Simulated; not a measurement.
# Pr4Co4Si2C2, PBE: a self-consistent calculation at fixed positions

Program: an electronic-structure code (development build), plane waves with its own PAW datasets. The cell is strained, with displaced atoms. It was generated, and needn't be a real material.

## Input

Lengths are in Å, energies in eV and positions fractional. Keys for the starting density, mixing and convergence are left out.

```yaml
crystal:
  lattice:
    - [-2.047407, 3.141084, 4.593984]
    - [8.183646, -0.07905, 0.051037]
    - [1.987109, 3.070032, -4.572568]
  atoms:
    - { symbol: Pr, position: [0.294495, 0.386824, 0.665979] }
    - { symbol: Pr, position: [0.339751, 0.895358, 0.733315] }
    - { symbol: Pr, position: [0.674102, 0.097923, 0.292024] }
    - { symbol: Pr, position: [0.700557, 0.562367, 0.320833] }
    - { symbol: Co, position: [0.795972, 0.219742, 0.826985] }
    - { symbol: Co, position: [0.841065, 0.727288, 0.831726] }
    - { symbol: Co, position: [0.213624, 0.266337, 0.214156] }
    - { symbol: Co, position: [0.178874, 0.752614, 0.184709] }
    - { symbol: Si, position: [0.98904, 0.994486, 0.993436] }
    - { symbol: Si, position: [0.032671, 0.500584, 0.997232] }
    - { symbol: C, position: [0.501566, 0.266487, 0.46691] }
    - { symbol: C, position: [0.485323, 0.729386, 0.538604] }
kpoints:
  mp_grid: { grid: [4, 3, 4], shift: [0.5, 0.0, 0.5] }
magnetization:
  spin_polarized: false
scf:
  occupations: { method: fermi_dirac }
  lower_state_search: "off"
hamiltonian:
  pseudopotentials: { kind: paw }
  xc: pbe
basis:
  ecutwfc: 420
```

## Result

- Free energy: -50017.1542 eV per cell, -4168.0962 eV per atom (its zero depends on the PAW datasets)
- Energy extrapolated to zero smearing: -50016.2196 eV per cell
- Valence electrons: 136
- k-points at the start of the run: 24
- Spin: not polarised

Electrons near each atom are the smooth valence density's integral over a sphere (radii in Å: Pr 1.40, Co 1.39, Si 1.40, C 1.06). The spheres may overlap, only waves up to 11 Å⁻¹ are summed, and the values aren't ionic charges.

| Atom | Electrons |
|---|---|
| Pr 1 | 10.40 |
| Pr 2 | 10.38 |
| Pr 3 | 10.39 |
| Pr 4 | 10.44 |
| Co 5 | 16.89 |
| Co 6 | 17.07 |
| Co 7 | 17.39 |
| Co 8 | 17.05 |
| Si 9 | 3.45 |
| Si 10 | 3.55 |
| C 11 | 3.96 |
| C 12 | 3.52 |

Long-wave Fourier components of the smooth valence density, as its integral over the cell times exp(-iG·r), in electrons:

| h k l | d, Å | Re | Im |
|---|---|---|---|
| 0 1 0 | 7.510 | -2.33 | -2.31 |
| 1 0 0 | 5.163 | 6.24 | -1.48 |
| 0 0 1 | 5.129 | 10.5 | -1.86 |
| 1 -1 -1 | 4.875 | -2.72 | -0.02 |
| 1 -1 0 | 4.816 | -3.88 | -5.02 |
| 0 1 1 | 4.720 | 0.66 | 8.99 |
| 1 0 -1 | 4.596 | 44.5 | 2.35 |
| 0 1 -1 | 3.875 | 8.37 | 1.71 |
| 1 1 0 | 3.852 | -0.91 | 8.59 |
| 0 2 0 | 3.755 | -45.4 | -3.58 |
| 1 -2 -1 | 3.720 | -46.5 | 1.17 |
| 1 -2 0 | 3.447 | -47.7 | 9.70 |
| 0 2 1 | 3.386 | -26.4 | -4.48 |
| 1 1 -1 | 3.369 | -0.12 | 2.22 |

This state isn't known to be the ground state.
